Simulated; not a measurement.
# C8Sc6Ni2, PBE: a self-consistent calculation at fixed positions

Program: an electronic-structure code (development build), plane waves with its own PAW datasets. The cell is disordered. It was generated, and needn't be a real material.

## Input

Lengths are in Å, energies in eV and positions fractional. Keys for the starting density, mixing and convergence are left out.

```yaml
crystal:
  lattice:
    - [5.224353, -0.223341, 0.235453]
    - [-0.945599, 6.4939, 0.430752]
    - [0.016202, 1.902801, 6.233629]
  atoms:
    - { symbol: C, position: [0.538915, 0.401786, 0.541851] }
    - { symbol: C, position: [0.188539, 0.506368, 0.353982] }
    - { symbol: C, position: [0.675177, 0.993037, 0.210608] }
    - { symbol: C, position: [0.865315, 0.509843, 0.059206] }
    - { symbol: C, position: [0.691642, 0.072615, 0.439815] }
    - { symbol: C, position: [0.874901, 0.494482, 0.467802] }
    - { symbol: C, position: [0.201624, 0.530929, 0.078333] }
    - { symbol: C, position: [0.526792, 0.605712, 0.279504] }
    - { symbol: Sc, position: [0.02651, 0.174468, 0.647012] }
    - { symbol: Sc, position: [0.021948, 0.829445, 0.17935] }
    - { symbol: Sc, position: [0.812626, 0.745214, 0.64141] }
    - { symbol: Sc, position: [0.27507, 0.592996, 0.662813] }
    - { symbol: Sc, position: [0.51158, 0.873254, 0.935781] }
    - { symbol: Sc, position: [0.496222, 0.284852, 0.001081] }
    - { symbol: Ni, position: [0.301789, 0.032713, 0.403615] }
    - { symbol: Ni, position: [0.984745, 0.246983, 0.015508] }
kpoints:
  mp_grid: { grid: [4, 3, 3], shift: [0.5, 0.5, 0.0] }
magnetization:
  spin_polarized: false
scf:
  occupations: { method: fermi_dirac }
  lower_state_search: "off"
hamiltonian:
  pseudopotentials: { kind: paw }
  xc: pbe
basis:
  ecutwfc: 420
```

## Result

- Free energy: -26487.7725 eV per cell, -1655.4858 eV per atom (its zero depends on the PAW datasets)
- Energy extrapolated to zero smearing: -26487.6077 eV per cell
- Valence electrons: 134
- k-points at the start of the run: 18
- Spin: not polarised

Electrons near each atom are the smooth valence density's integral over a sphere (radii in Å: C 1.06, Sc 1.40, Ni 1.38). The spheres may overlap, only waves up to 11 Å⁻¹ are summed, and the values aren't ionic charges.

| Atom | Electrons |
|---|---|
| C 1 | 3.57 |
| C 2 | 3.83 |
| C 3 | 3.67 |
| C 4 | 3.54 |
| C 5 | 3.54 |
| C 6 | 3.72 |
| C 7 | 3.72 |
| C 8 | 3.52 |
| Sc 9 | 9.80 |
| Sc 10 | 9.88 |
| Sc 11 | 9.82 |
| Sc 12 | 9.87 |
| Sc 13 | 9.74 |
| Sc 14 | 9.78 |
| Ni 15 | 17.68 |
| Ni 16 | 17.98 |

Long-wave Fourier components of the smooth valence density, as its integral over the cell times exp(-iG·r), in electrons:

| h k l | d, Å | Re | Im |
|---|---|---|---|
| 0 0 1 | 6.070 | 2.78 | -6.89 |
| 0 1 0 | 6.025 | 8.98 | -8.50 |
| 0 1 1 | 5.357 | -6.36 | -23.0 |
| 1 0 0 | 5.118 | 10.6 | -10.5 |
| 1 -1 0 | 4.374 | -0.18 | 6.30 |
| 1 0 1 | 4.133 | -0.38 | 10.2 |
| 1 -1 -1 | 3.882 | 9.90 | 12.2 |
| 1 0 -1 | 3.724 | 10.9 | 9.76 |
| 0 1 -1 | 3.663 | -4.10 | -2.18 |
| 1 1 0 | 3.554 | -6.87 | -12.8 |
| 1 1 1 | 3.542 | 4.26 | -0.11 |
| 1 -1 1 | 3.289 | -22.2 | 22.6 |
| 0 1 2 | 3.220 | 6.57 | -9.56 |
| 0 2 1 | 3.200 | -23.3 | 4.65 |

This state isn't known to be the ground state.
